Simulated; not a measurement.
# RbIBa3, a composed functional: a self-consistent calculation at fixed positions

Program: an electronic-structure code (development build), plane waves with its own PAW datasets. The cell is a known structure type with other elements put in, at an estimated volume. It was generated, and needn't be a real material.

## Input

Lengths are in Å, energies in eV and positions fractional. Keys for the starting density, mixing and convergence are left out.

```yaml
crystal:
  lattice:
    - [5.532181, 0.0, 0.0]
    - [0.0, 5.532181, 0.0]
    - [0.0, 0.0, 5.532181]
  atoms:
    - { symbol: Rb, position: [0.0, 0.0, 0.0] }
    - { symbol: I, position: [0.5, 0.5, 0.5] }
    - { symbol: Ba, position: [0.5, 0.5, 0.0] }
    - { symbol: Ba, position: [0.0, 0.5, 0.5] }
    - { symbol: Ba, position: [0.5, 0.0, 0.5] }
kpoints:
  mp_grid: { grid: [3, 3, 3], shift: [0.0, 0.0, 0.0] }
magnetization:
  spin_polarized: false
scf:
  occupations: { method: methfessel_paxton, width: 0.0138 }
  lower_state_search: "off"
hamiltonian:
  pseudopotentials: { kind: paw }
  xc:
    exchange: { pbe: { weight: 1.0, kappa: 0.887, mu: 0.2735 } }
    correlation: pbe
basis:
  ecutwfc: 420
```

## Result

- Free energy: -28868.4925 eV per cell, -5773.6985 eV per atom (its zero depends on the PAW datasets)
- Energy extrapolated to zero smearing: -28868.4924 eV per cell
- Valence electrons: 56
- k-points at the start of the run: 4
- Spin: not polarised

Electrons near each atom are the smooth valence density's integral over a sphere (radii in Å: Rb 1.40, I 1.40, Ba 1.40). The spheres may overlap, only waves up to 11 Å⁻¹ are summed, and the values aren't ionic charges.

| Atom | Electrons |
|---|---|
| Rb 1 | 7.52 |
| I 2 | 15.79 |
| Ba 3 | 7.68 |
| Ba 4 | 7.68 |
| Ba 5 | 7.68 |

Long-wave Fourier components of the smooth valence density, as its integral over the cell times exp(-iG·r), in electrons:

| h k l | d, Å | Re | Im |
|---|---|---|---|
| 0 0 1 | 5.532 | -14.6 | 0.00 |
| 0 1 0 | 5.532 | -14.6 | 0.00 |
| 1 0 0 | 5.532 | -14.6 | 0.00 |
| 0 1 1 | 3.912 | 12.7 | 0.00 |
| 0 1 -1 | 3.912 | 12.7 | 0.00 |
| 1 0 1 | 3.912 | 12.7 | 0.00 |
| 1 0 -1 | 3.912 | 12.7 | 0.00 |
| 1 1 0 | 3.912 | 12.7 | 0.00 |
| 1 -1 0 | 3.912 | 12.7 | 0.00 |
| 1 1 1 | 3.194 | 5.24 | 0.00 |
| 1 1 -1 | 3.194 | 5.24 | 0.00 |
| 1 -1 1 | 3.194 | 5.24 | 0.00 |
| 1 -1 -1 | 3.194 | 5.24 | 0.00 |
| 0 0 2 | 2.766 | 21.8 | 0.00 |

This state isn't known to be the ground state.
